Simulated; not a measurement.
# CuC2N2S2, PBE: a self-consistent calculation at fixed positions

Program: an electronic-structure code (development build), plane waves with its own PAW datasets. The cell is strained, with displaced atoms. It was generated, and needn't be a real material.

## Input

Lengths are in Å, energies in eV and positions fractional. Keys for the starting density, mixing and convergence are left out.

```yaml
crystal:
  lattice:
    - [3.947909, 0.044962, 0.003116]
    - [1.733626, 5.290388, -0.039571]
    - [0.542921, 1.082134, 5.839815]
  atoms:
    - { symbol: Cu, position: [0.990241, 0.999296, 0.999809] }
    - { symbol: C, position: [0.229828, 0.513766, 0.796313] }
    - { symbol: C, position: [0.77642, 0.491499, 0.201143] }
    - { symbol: "N", position: [0.836737, 0.287272, 0.151844] }
    - { symbol: "N", position: [0.160738, 0.713991, 0.837829] }
    - { symbol: S, position: [0.325115, 0.217021, 0.723486] }
    - { symbol: S, position: [0.670755, 0.766514, 0.289563] }
kpoints:
  mp_grid: { grid: [5, 4, 3], shift: [0.5, 0.0, 0.0] }
magnetization:
  spin_polarized: false
scf:
  occupations: { method: fermi_dirac }
  lower_state_search: "off"
hamiltonian:
  pseudopotentials: { kind: paw }
  xc: pbe
basis:
  ecutwfc: 420
```

## Result

- Free energy: -9696.8761 eV per cell, -1385.2680 eV per atom (its zero depends on the PAW datasets)
- Energy extrapolated to zero smearing: -9696.8309 eV per cell
- Valence electrons: 49
- k-points at the start of the run: 31
- Spin: not polarised

Electrons near each atom are the smooth valence density's integral over a sphere (radii in Å: Cu 1.40, C 1.06, N 1.02, S 1.32). The spheres may overlap, only waves up to 11 Å⁻¹ are summed, and the values aren't ionic charges.

| Atom | Electrons |
|---|---|
| Cu 1 | 18.81 |
| C 2 | 4.92 |
| C 3 | 4.85 |
| N 4 | 5.36 |
| N 5 | 5.46 |
| S 6 | 5.52 |
| S 7 | 5.65 |

Long-wave Fourier components of the smooth valence density, as the integral over the cell of the density times exp(-iG·r), in electrons:

| h k l | d, Å | Re | Im |
|---|---|---|---|
| 0 0 1 | 5.848 | 22.4 | 0.26 |
| 0 1 0 | 5.191 | 10.0 | 0.24 |
| 0 1 1 | 4.267 | 14.0 | -0.02 |
| 1 0 0 | 3.736 | 17.4 | 0.95 |
| 1 1 0 | 3.611 | 14.2 | 0.65 |
| 0 1 -1 | 3.585 | 13.0 | -0.73 |
| 1 1 1 | 3.308 | 8.09 | 1.08 |
| 1 0 1 | 3.197 | 31.8 | 1.02 |
| 1 0 -1 | 3.101 | 3.39 | 0.82 |
| 0 0 2 | 2.924 | 3.72 | 0.19 |
| 1 1 -1 | 2.881 | 26.9 | 0.81 |
| 0 1 2 | 2.760 | 9.70 | -0.18 |
| 1 -1 0 | 2.664 | 10.4 | 0.58 |
| 0 2 0 | 2.595 | 7.98 | -0.41 |

This state isn't known to be the ground state.
